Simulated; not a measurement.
# AuGd2Si4Al6, PBE: a self-consistent calculation at fixed positions

Program: an electronic-structure code (development build), plane waves with its own PAW datasets. The cell is a slab in vacuum. It was generated, and needn't be a real material.

## Input

Lengths are in Å, energies in eV and positions fractional. Keys for the starting density, mixing and convergence are left out.

```yaml
crystal:
  lattice:
    - [17.391743, 0.0, 0.0]
    - [-0.684709, 4.221431, 0.0]
    - [0.0, 0.0, 14.477427]
  atoms:
    - { symbol: Au, position: [0.024315, 0.494251, 0.243929] }
    - { symbol: Gd, position: [0.313001, 0.149695, 0.133919] }
    - { symbol: Gd, position: [0.710644, 0.34707, 0.113652] }
    - { symbol: Si, position: [0.405234, 0.663504, 0.218459] }
    - { symbol: Si, position: [0.595572, 0.857318, 0.023167] }
    - { symbol: Si, position: [0.205663, 0.589723, 0.073444] }
    - { symbol: Si, position: [0.811574, 0.88302, 0.165788] }
    - { symbol: Al, position: [0.433102, 0.725719, 0.024625] }
    - { symbol: Al, position: [0.569661, 0.759737, 0.191753] }
    - { symbol: Al, position: [0.052815, 0.513212, 0.085605] }
    - { symbol: Al, position: [0.963544, 0.98525, 0.148649] }
    - { symbol: Al, position: [0.176883, 0.548639, 0.238648] }
    - { symbol: Al, position: [0.845184, 0.947091, 0.000507] }
kpoints:
  mp_grid: { grid: [1, 4, 1], shift: [0.0, 0.5, 0.0] }
magnetization:
  spin_polarized: false
scf:
  occupations: { method: fermi_dirac }
  lower_state_search: "off"
hamiltonian:
  pseudopotentials: { kind: paw }
  xc: pbe
basis:
  ecutwfc: 420
```

## Result

- Free energy: -37557.9093 eV per cell, -2889.0699 eV per atom (its zero depends on the PAW datasets)
- Energy extrapolated to zero smearing: -37556.9631 eV per cell
- Valence electrons: 89
- k-points at the start of the run: 2
- Spin: not polarised

Electrons near each atom are the smooth valence density's integral over a sphere (radii in Å: Au 1.40, Gd 1.40, Si 1.40, Al 1.40). The spheres may overlap, only waves up to 11 Å⁻¹ are summed, and the values aren't ionic charges.

| Atom | Electrons |
|---|---|
| Au 1 | 17.88 |
| Gd 2 | 15.83 |
| Gd 3 | 15.82 |
| Si 4 | 2.95 |
| Si 5 | 2.96 |
| Si 6 | 3.13 |
| Si 7 | 3.19 |
| Al 8 | 1.68 |
| Al 9 | 1.76 |
| Al 10 | 2.05 |
| Al 11 | 1.92 |
| Al 12 | 1.84 |
| Al 13 | 1.74 |

Long-wave Fourier components of the smooth valence density, as its integral over the cell times exp(-iG·r), in electrons:

| h k l | d, Å | Re | Im |
|---|---|---|---|
| 1 0 0 | 17.167 | 6.66 | -2.58 |
| 0 0 1 | 14.477 | 46.1 | -61.7 |
| 1 0 1 | 11.067 | -12.3 | -7.48 |
| 1 0 -1 | 11.067 | -1.34 | 13.6 |
| 2 0 0 | 8.584 | -7.12 | -1.01 |
| 2 0 1 | 7.383 | -16.9 | 1.39 |
| 2 0 -1 | 7.383 | -15.1 | 0.98 |
| 0 0 2 | 7.239 | -15.4 | -47.4 |
| 1 0 2 | 6.670 | -16.3 | 14.6 |
| 1 0 -2 | 6.670 | -17.0 | 1.60 |
| 3 0 0 | 5.723 | 32.9 | -11.5 |
| 2 0 2 | 5.534 | -12.7 | 21.8 |
| 2 0 -2 | 5.534 | -18.8 | -20.8 |
| 3 0 1 | 5.322 | 3.02 | -30.6 |

This state isn't known to be the ground state.
